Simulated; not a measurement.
# Er2Cs2Se6Zn2, PBE: a self-consistent calculation at fixed positions

Program: an electronic-structure code (development build), plane waves with its own PAW datasets. The cell is strained, with displaced atoms. It was generated, and needn't be a real material.

## Input

Lengths are in Å, energies in eV and positions fractional. Keys for the starting density, mixing and convergence are left out.

```yaml
crystal:
  lattice:
    - [4.173164, 0.019115, 0.101745]
    - [2.049862, -7.897645, -0.002078]
    - [-0.26835, -0.0727, -10.687052]
  atoms:
    - { symbol: Er, position: [0.014301, 0.997021, 0.017947] }
    - { symbol: Er, position: [0.083117, 0.997972, 0.469888] }
    - { symbol: Cs, position: [0.702101, 0.522156, 0.776833] }
    - { symbol: Cs, position: [0.30663, 0.519952, 0.254593] }
    - { symbol: Se, position: [0.294187, 0.243184, 0.920188] }
    - { symbol: Se, position: [0.65543, 0.754562, 0.446245] }
    - { symbol: Se, position: [0.581412, 0.797607, 0.073832] }
    - { symbol: Se, position: [0.423089, 0.256253, 0.559233] }
    - { symbol: Se, position: [0.046421, 0.89556, 0.745852] }
    - { symbol: Se, position: [0.973126, 0.101866, 0.251019] }
    - { symbol: Zn, position: [0.480544, 0.096984, 0.768841] }
    - { symbol: Zn, position: [0.573632, 0.870369, 0.256183] }
kpoints:
  mp_grid: { grid: [5, 3, 2], shift: [0.5, 0.5, 0.0] }
magnetization:
  spin_polarized: false
scf:
  occupations: { method: fermi_dirac }
  lower_state_search: "off"
hamiltonian:
  pseudopotentials: { kind: paw }
  xc: pbe
basis:
  ecutwfc: 420
```

## Result

- Free energy: -74978.3887 eV per cell, -6248.1991 eV per atom (its zero depends on the PAW datasets)
- Energy extrapolated to zero smearing: -74977.7808 eV per cell
- Valence electrons: 182
- k-points at the start of the run: 16
- Spin: not polarised

Electrons near each atom are the smooth valence density's integral over a sphere (radii in Å: Er 1.40, Cs 1.40, Se 1.40, Zn 1.40). The spheres may overlap, only waves up to 11 Å⁻¹ are summed, and the values aren't ionic charges.

| Atom | Electrons |
|---|---|
| Er 1 | 20.10 |
| Er 2 | 20.06 |
| Cs 3 | 6.70 |
| Cs 4 | 6.72 |
| Se 5 | 15.32 |
| Se 6 | 15.21 |
| Se 7 | 15.51 |
| Se 8 | 14.95 |
| Se 9 | 15.01 |
| Se 10 | 15.23 |
| Zn 11 | 11.60 |
| Zn 12 | 11.92 |

Long-wave Fourier components of the smooth valence density, as its integral over the cell times exp(-iG·r), in electrons:

| h k l | d, Å | Re | Im |
|---|---|---|---|
| 0 0 1 | 10.677 | 0.12 | -5.43 |
| 0 1 0 | 7.906 | 71.8 | 3.81 |
| 0 1 1 | 6.394 | 24.1 | -7.98 |
| 0 1 -1 | 6.314 | -15.6 | 5.08 |
| 0 0 2 | 5.338 | 12.5 | 7.71 |
| 0 1 2 | 4.452 | 15.4 | -1.12 |
| 0 1 -2 | 4.397 | 5.12 | -2.16 |
| 1 0 0 | 4.040 | 2.09 | -9.78 |
| 1 1 0 | 4.023 | 2.48 | -11.2 |
| 0 2 0 | 3.953 | 3.54 | 7.11 |
| 1 0 -1 | 3.844 | -9.96 | 1.77 |
| 1 1 -1 | 3.821 | 20.2 | 2.18 |
| 0 2 1 | 3.723 | 2.10 | -1.30 |
| 1 0 1 | 3.716 | 20.1 | -6.14 |

This state isn't known to be the ground state.
